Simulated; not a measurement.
# Pb5Te5, a composed functional: a self-consistent calculation at fixed positions

Program: an electronic-structure code (development build), plane waves with its own PAW datasets. The cell is a slab in vacuum. It was generated, and needn't be a real material.

## Input

Lengths are in Å, energies in eV and positions fractional. Keys for the starting density, mixing and convergence are left out.

```yaml
crystal:
  lattice:
    - [4.463838, 0.0, 0.0]
    - [2.290315, -3.923555, 0.0]
    - [0.0, 0.0, 33.86518233]
  atoms:
    - { symbol: Pb, position: [0.089104, 0.035421, 0.25099525] }
    - { symbol: Pb, position: [0.407752, 0.378122, 0.36163691] }
    - { symbol: Pb, position: [0.749971, 0.679876, 0.47653535] }
    - { symbol: Pb, position: [0.016458, 0.013132, 0.58767506] }
    - { symbol: Pb, position: [0.362514, 0.27594, 0.69584711] }
    - { symbol: Te, position: [0.698828, 0.750993, 0.30932084] }
    - { symbol: Te, position: [0.043808, 0.084627, 0.42151633] }
    - { symbol: Te, position: [0.320159, 0.376129, 0.53729993] }
    - { symbol: Te, position: [0.595774, 0.684795, 0.64296261] }
    - { symbol: Te, position: [0.948441, 0.982899, 0.74900475] }
kpoints:
  mp_grid: { grid: [5, 5, 1], shift: [0.5, 0.0, 0.0] }
magnetization:
  spin_polarized: false
scf:
  occupations: { method: gaussian, width: 0.0135 }
  lower_state_search: "off"
hamiltonian:
  pseudopotentials: { kind: paw }
  xc: { exchange: r2scan, correlation: pbe }
efield:
  axis: 3
  dipole_correction: true
basis:
  ecutwfc: 500
```

## Result

- Free energy: -94569.1682 eV per cell, -9456.9168 eV per atom (its zero depends on the PAW datasets)
- Energy extrapolated to zero smearing: -94569.1675 eV per cell
- Valence electrons: 150
- k-points at the start of the run: 13
- Spin: not polarised

Electrons near each atom are the smooth valence density's integral over a sphere (radii in Å: Pb 1.40, Te 1.40). The spheres may overlap, only waves up to 11 Å⁻¹ are summed, and the values aren't ionic charges.

| Atom | Electrons |
|---|---|
| Pb 1 | 11.82 |
| Pb 2 | 11.88 |
| Pb 3 | 11.88 |
| Pb 4 | 11.93 |
| Pb 5 | 11.90 |
| Te 6 | 14.12 |
| Te 7 | 14.12 |
| Te 8 | 14.16 |
| Te 9 | 14.17 |
| Te 10 | 14.01 |

Long-wave Fourier components of the smooth valence density, as its integral over the cell times exp(-iG·r), in electrons:

| h k l | d, Å | Re | Im |
|---|---|---|---|
| 0 0 1 | 33.865 | -84.7 | 3.54 |
| 0 0 2 | 16.933 | -15.4 | -1.97 |
| 0 0 3 | 11.288 | 26.8 | -0.24 |
| 0 0 4 | 8.466 | 12.1 | -1.53 |
| 0 0 5 | 6.773 | -11.1 | 2.69 |
| 0 0 6 | 5.644 | -12.6 | 0.75 |
| 0 0 7 | 4.838 | 7.30 | -2.59 |
| 0 0 8 | 4.233 | 5.05 | -2.64 |
| 0 1 0 | 3.924 | 14.7 | -0.73 |
| 1 1 0 | 3.905 | 4.80 | -3.49 |
| 0 1 1 | 3.897 | 6.39 | 3.02 |
| 0 1 -1 | 3.897 | -0.91 | 0.51 |
| 1 1 1 | 3.879 | -8.53 | 8.52 |
| 1 1 -1 | 3.879 | 14.7 | -4.05 |

This state isn't known to be the ground state.
